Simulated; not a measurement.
# Be4Pd4, LDA: a self-consistent calculation at fixed positions

Program: an electronic-structure code (development build), plane waves with its own PAW datasets. The cell is strained, with displaced atoms. It was generated, and needn't be a real material.

## Input

Lengths are in Å, energies in eV and positions fractional. Keys for the starting density, mixing and convergence are left out.

```yaml
crystal:
  lattice:
    - [5.735508, 2.835843, -0.012339]
    - [-0.027192, 5.726071, 0.002254]
    - [-0.006733, 0.001127, 2.84211]
  atoms:
    - { symbol: Be, position: [0.996289, 0.013665, 0.014583] }
    - { symbol: Be, position: [0.005312, 0.493165, 0.971274] }
    - { symbol: Be, position: [0.505986, 0.263649, 0.018384] }
    - { symbol: Be, position: [0.500827, 0.746888, 0.006556] }
    - { symbol: Pd, position: [0.257947, 0.121662, 0.524692] }
    - { symbol: Pd, position: [0.247081, 0.622154, 0.497253] }
    - { symbol: Pd, position: [0.753485, 0.382249, 0.471664] }
    - { symbol: Pd, position: [0.760853, 0.857473, 0.551856] }
kpoints:
  mp_grid: { grid: [3, 4, 6], shift: [0.5, 0.5, 0.5] }
magnetization:
  spin_polarized: false
scf:
  occupations: { method: fermi_dirac, width: 0.0202 }
  lower_state_search: "off"
hamiltonian:
  pseudopotentials: { kind: paw }
  xc: lda
basis:
  ecutwfc: 420
```

## Result

- Free energy: -27735.7600 eV per cell, -3466.9700 eV per atom (its zero depends on the PAW datasets)
- Energy extrapolated to zero smearing: -27735.7565 eV per cell
- Valence electrons: 80
- k-points at the start of the run: 36
- Spin: not polarised

Electrons near each atom are the smooth valence density's integral over a sphere (radii in Å: Be 1.31, Pd 1.40). The spheres may overlap, only waves up to 11 Å⁻¹ are summed, and the values aren't ionic charges.

| Atom | Electrons |
|---|---|
| Be 1 | 2.00 |
| Be 2 | 2.16 |
| Be 3 | 1.99 |
| Be 4 | 2.06 |
| Pd 5 | 17.50 |
| Pd 6 | 17.51 |
| Pd 7 | 17.56 |
| Pd 8 | 17.50 |

Long-wave Fourier components of the smooth valence density, as its integral over the cell times exp(-iG·r), in electrons:

| h k l | d, Å | Re | Im |
|---|---|---|---|
| 1 0 0 | 5.749 | 0.93 | 0.03 |
| 0 1 0 | 5.145 | -1.86 | 1.51 |
| 1 1 0 | 5.106 | -1.75 | -0.57 |
| 1 -1 0 | 3.199 | 1.02 | -2.34 |
| 2 1 0 | 3.171 | 1.54 | 0.56 |
| 2 0 0 | 2.874 | -42.8 | 2.69 |
| 1 2 0 | 2.863 | -42.6 | -1.12 |
| 0 0 1 | 2.842 | -41.7 | 3.10 |
| 0 2 0 | 2.572 | -0.50 | -0.26 |
| 2 2 0 | 2.553 | -0.63 | 0.12 |
| 1 0 -1 | 2.553 | -0.51 | 0.40 |
| 1 0 1 | 2.543 | -0.59 | 0.78 |
| 0 1 1 | 2.491 | -1.15 | 3.51 |
| 1 1 -1 | 2.485 | 3.12 | 5.18 |

This state isn't known to be the ground state.
